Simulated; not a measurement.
# K2AuS2O8, a composed functional: a self-consistent calculation at fixed positions

Program: an electronic-structure code (development build), plane waves with its own PAW datasets. The cell is a known structure type with other elements put in, at an estimated volume. It was generated, and needn't be a real material.

## Input

Lengths are in Å, energies in eV and positions fractional. Keys for the starting density, mixing and convergence are left out.

```yaml
crystal:
  lattice:
    - [2.671888, 4.627844, 0.0]
    - [-2.671888, 4.627844, 0.0]
    - [0.0, -3.085226, 6.760814]
  atoms:
    - { symbol: K, position: [0.79833, 0.79834, 0.395] }
    - { symbol: K, position: [0.20167, 0.20166, 0.605] }
    - { symbol: Au, position: [0.0, 0.0, 0.0] }
    - { symbol: S, position: [0.4033, 0.4033, 0.2099] }
    - { symbol: S, position: [0.5967, 0.5967, 0.7901] }
    - { symbol: O, position: [0.333, 0.333, 0.999] }
    - { symbol: O, position: [0.667, 0.667, 0.001] }
    - { symbol: O, position: [0.723, 0.279, 0.281] }
    - { symbol: O, position: [0.279, 0.723, 0.281] }
    - { symbol: O, position: [0.279, 0.279, 0.281] }
    - { symbol: O, position: [0.721, 0.721, 0.719] }
    - { symbol: O, position: [0.721, 0.277, 0.719] }
    - { symbol: O, position: [0.277, 0.721, 0.719] }
kpoints:
  mp_grid: { grid: [4, 4, 3], shift: [0.5, 0.5, 0.0] }
magnetization:
  spin_polarized: false
scf:
  occupations: { method: fermi_dirac }
  lower_state_search: "off"
hamiltonian:
  pseudopotentials: { kind: paw }
  xc: { exchange: { rpbe: 0.23, pbe: 0.77 }, correlation: vwn5 }
basis:
  ecutwfc: 420
```

## Result

- Free energy: -22806.1368 eV per cell, -1754.3182 eV per atom (its zero depends on the PAW datasets)
- Energy extrapolated to zero smearing: -22806.0516 eV per cell
- Valence electrons: 97
- k-points at the start of the run: 16
- Spin: not polarised

Electrons near each atom are the smooth valence density's integral over a sphere (radii in Å: K 1.40, Au 1.40, S 1.32, O 0.95). The spheres may overlap, only waves up to 11 Å⁻¹ are summed, and the values aren't ionic charges.

| Atom | Electrons |
|---|---|
| K 1 | 7.90 |
| K 2 | 7.90 |
| Au 3 | 17.36 |
| S 4 | 10.89 |
| S 5 | 10.89 |
| O 6 | 6.04 |
| O 7 | 6.04 |
| O 8 | 6.00 |
| O 9 | 6.00 |
| O 10 | 6.00 |
| O 11 | 6.00 |
| O 12 | 6.00 |
| O 13 | 6.00 |

Long-wave Fourier components of the smooth valence density, as its integral over the cell times exp(-iG·r), in electrons:

| h k l | d, Å | Re | Im |
|---|---|---|---|
| 0 0 1 | 6.761 | 12.0 | 0.00 |
| 1 0 0 | 4.512 | 1.86 | 0.00 |
| 1 1 -1 | 4.512 | 1.86 | 0.00 |
| 0 1 0 | 4.512 | 1.86 | 0.00 |
| 1 1 0 | 4.210 | 12.2 | 0.00 |
| 1 0 -1 | 4.210 | 12.2 | 0.00 |
| 0 1 -1 | 4.210 | 12.2 | 0.00 |
| 0 1 1 | 3.418 | -0.41 | 0.00 |
| 1 0 1 | 3.418 | -0.41 | 0.00 |
| 1 1 -2 | 3.418 | -0.41 | 0.00 |
| 0 0 2 | 3.380 | -6.14 | 0.00 |
| 1 1 1 | 3.050 | 23.2 | 0.00 |
| 0 1 -2 | 3.050 | 23.2 | 0.00 |
| 1 0 -2 | 3.050 | 23.2 | 0.00 |

This state isn't known to be the ground state.
